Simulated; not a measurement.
# Y2Hg2O6, PBE: a self-consistent calculation at fixed positions

Program: an electronic-structure code (development build), plane waves with its own PAW datasets. The cell is a known structure type with other elements put in, then strained and with its atoms displaced. It was generated, and needn't be a real material.

## Input

Lengths are in Å, energies in eV and positions fractional. Keys for the starting density, mixing and convergence are left out.

```yaml
crystal:
  lattice:
    - [1.979826, 3.448233, -0.000946]
    - [-1.987437, 3.452627, -0.004609]
    - [0.010473, -0.009168, 11.235821]
  atoms:
    - { symbol: "Y", position: [0.9641, 0.953781, 0.989177] }
    - { symbol: "Y", position: [0.032724, 0.039452, 0.502413] }
    - { symbol: Hg, position: [0.335123, 0.381068, 0.250806] }
    - { symbol: Hg, position: [0.682383, 0.63993, 0.761102] }
    - { symbol: O, position: [0.013165, 0.006422, 0.24143] }
    - { symbol: O, position: [0.038582, 0.943506, 0.744284] }
    - { symbol: O, position: [0.337708, 0.328999, 0.061395] }
    - { symbol: O, position: [0.637178, 0.709915, 0.582834] }
    - { symbol: O, position: [0.314919, 0.343635, 0.426156] }
    - { symbol: O, position: [0.685779, 0.638929, 0.908727] }
kpoints:
  mp_grid: { grid: [5, 5, 2], shift: [0.5, 0.5, 0.5] }
magnetization:
  spin_polarized: false
scf:
  occupations: { method: fermi_dirac }
  lower_state_search: "off"
hamiltonian:
  pseudopotentials: { kind: paw }
  xc: pbe
basis:
  ecutwfc: 420
```

## Result

- Free energy: -38728.2742 eV per cell, -3872.8274 eV per atom (its zero depends on the PAW datasets)
- Energy extrapolated to zero smearing: -38728.1992 eV per cell
- Valence electrons: 98
- k-points at the start of the run: 25
- Spin: not polarised

Electrons near each atom are the smooth valence density's integral over a sphere (radii in Å: Y 1.40, Hg 1.40, O 0.95). The spheres may overlap, only waves up to 11 Å⁻¹ are summed, and the values aren't ionic charges.

| Atom | Electrons |
|---|---|
| Y 1 | 8.78 |
| Y 2 | 8.76 |
| Hg 3 | 18.77 |
| Hg 4 | 19.60 |
| O 5 | 5.52 |
| O 6 | 5.52 |
| O 7 | 5.64 |
| O 8 | 5.67 |
| O 9 | 5.69 |
| O 10 | 6.03 |

Long-wave Fourier components of the smooth valence density, as its integral over the cell times exp(-iG·r), in electrons:

| h k l | d, Å | Re | Im |
|---|---|---|---|
| 0 0 1 | 11.236 | 1.33 | 2.05 |
| 0 0 2 | 5.618 | -16.0 | 3.19 |
| 0 0 3 | 3.745 | -2.83 | 2.42 |
| 1 1 0 | 3.450 | 1.25 | 1.40 |
| 0 1 0 | 3.443 | -7.23 | 3.03 |
| 1 0 0 | 3.436 | -0.96 | -1.25 |
| 1 1 -1 | 3.300 | -31.1 | 7.54 |
| 1 1 1 | 3.297 | 31.5 | 1.45 |
| 0 1 -1 | 3.294 | 27.1 | 1.19 |
| 0 1 1 | 3.289 | -30.7 | 3.70 |
| 1 0 1 | 3.287 | -30.3 | 4.98 |
| 1 0 -1 | 3.285 | 30.7 | 3.15 |
| 1 1 -2 | 2.942 | 1.80 | 1.89 |
| 0 1 -2 | 2.938 | 13.7 | 0.01 |

This state isn't known to be the ground state.
